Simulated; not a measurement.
# Ba2Si12Ge, r2SCAN: a self-consistent calculation at fixed positions

Program: an electronic-structure code (development build), plane waves with its own PAW datasets. The cell is a crystal's, with a point defect. It was generated, and needn't be a real material.

## Input

Lengths are in Å, energies in eV and positions fractional. Keys for the starting density, mixing and convergence are left out.

```yaml
crystal:
  lattice:
    - [4.646293, -0.018553, -0.086373]
    - [2.344621, -5.098576, 0.050153]
    - [0.230706, 0.215407, -12.518866]
  atoms:
    - { symbol: Ba, position: [0.263256, 0.416638, 0.737222] }
    - { symbol: Ba, position: [0.760228, 0.513568, 0.238159] }
    - { symbol: Si, position: [0.256634, 0.544392, 0.466936] }
    - { symbol: Si, position: [0.782754, 0.509622, 0.970538] }
    - { symbol: Si, position: [0.795629, 0.495973, 0.521437] }
    - { symbol: Si, position: [0.20844, 0.488862, 0.048884] }
    - { symbol: Si, position: [0.561141, 0.885932, 0.62649] }
    - { symbol: Si, position: [0.438388, 0.117175, 0.131991] }
    - { symbol: Si, position: [0.438768, 0.139239, 0.350842] }
    - { symbol: Si, position: [0.523109, 0.921503, 0.862378] }
    - { symbol: Si, position: [0.044691, 0.950086, 0.397685] }
    - { symbol: Si, position: [0.002357, 0.03855, 0.883336] }
    - { symbol: Si, position: [0.029395, 0.015539, 0.583688] }
    - { symbol: Si, position: [0.049525, 0.952956, 0.096121] }
    - { symbol: Ge, position: [0.692663, 0.828379, 0.020065] }
kpoints:
  mp_grid: { grid: [4, 4, 2], shift: [0.5, 0.5, 0.0] }
magnetization:
  spin_polarized: false
scf:
  occupations: { method: fermi_dirac }
  lower_state_search: "off"
hamiltonian:
  pseudopotentials: { kind: paw }
  xc: r2scan
basis:
  ecutwfc: 500
```

## Result

- Free energy: -23890.3605 eV per cell, -1592.6907 eV per atom (its zero depends on the PAW datasets)
- Energy extrapolated to zero smearing: -23890.2663 eV per cell
- Valence electrons: 82
- k-points at the start of the run: 16
- Spin: not polarised

Electrons near each atom are the smooth valence density's integral over a sphere (radii in Å: Ba 1.40, Si 1.40, Ge 1.40). The spheres may overlap, only waves up to 11 Å⁻¹ are summed, and the values aren't ionic charges.

| Atom | Electrons |
|---|---|
| Ba 1 | 7.42 |
| Ba 2 | 7.45 |
| Si 3 | 3.54 |
| Si 4 | 4.65 |
| Si 5 | 3.42 |
| Si 6 | 3.80 |
| Si 7 | 3.39 |
| Si 8 | 4.00 |
| Si 9 | 3.21 |
| Si 10 | 3.71 |
| Si 11 | 3.45 |
| Si 12 | 3.37 |
| Si 13 | 3.41 |
| Si 14 | 3.53 |
| Ge 15 | 14.61 |

Long-wave Fourier components of the smooth valence density, as its integral over the cell times exp(-iG·r), in electrons:

| h k l | d, Å | Re | Im |
|---|---|---|---|
| 0 0 1 | 12.506 | 13.1 | -2.66 |
| 0 0 2 | 6.253 | 10.4 | -5.43 |
| 0 1 0 | 5.087 | 1.15 | 8.41 |
| 0 1 -1 | 4.772 | 4.02 | 8.38 |
| 0 1 1 | 4.654 | 7.16 | 10.4 |
| 1 1 0 | 4.239 | -15.3 | 0.12 |
| 1 0 0 | 4.210 | -2.41 | 8.44 |
| 0 0 3 | 4.169 | 9.15 | -4.80 |
| 1 0 1 | 4.050 | 4.05 | 11.0 |
| 1 1 1 | 4.038 | -17.7 | 0.33 |
| 0 1 -2 | 4.017 | 6.62 | 12.2 |
| 1 1 -1 | 3.992 | -7.19 | 0.84 |
| 1 0 -1 | 3.933 | -11.3 | 11.2 |
| 0 1 2 | 3.879 | 11.3 | 13.0 |

This state isn't known to be the ground state.
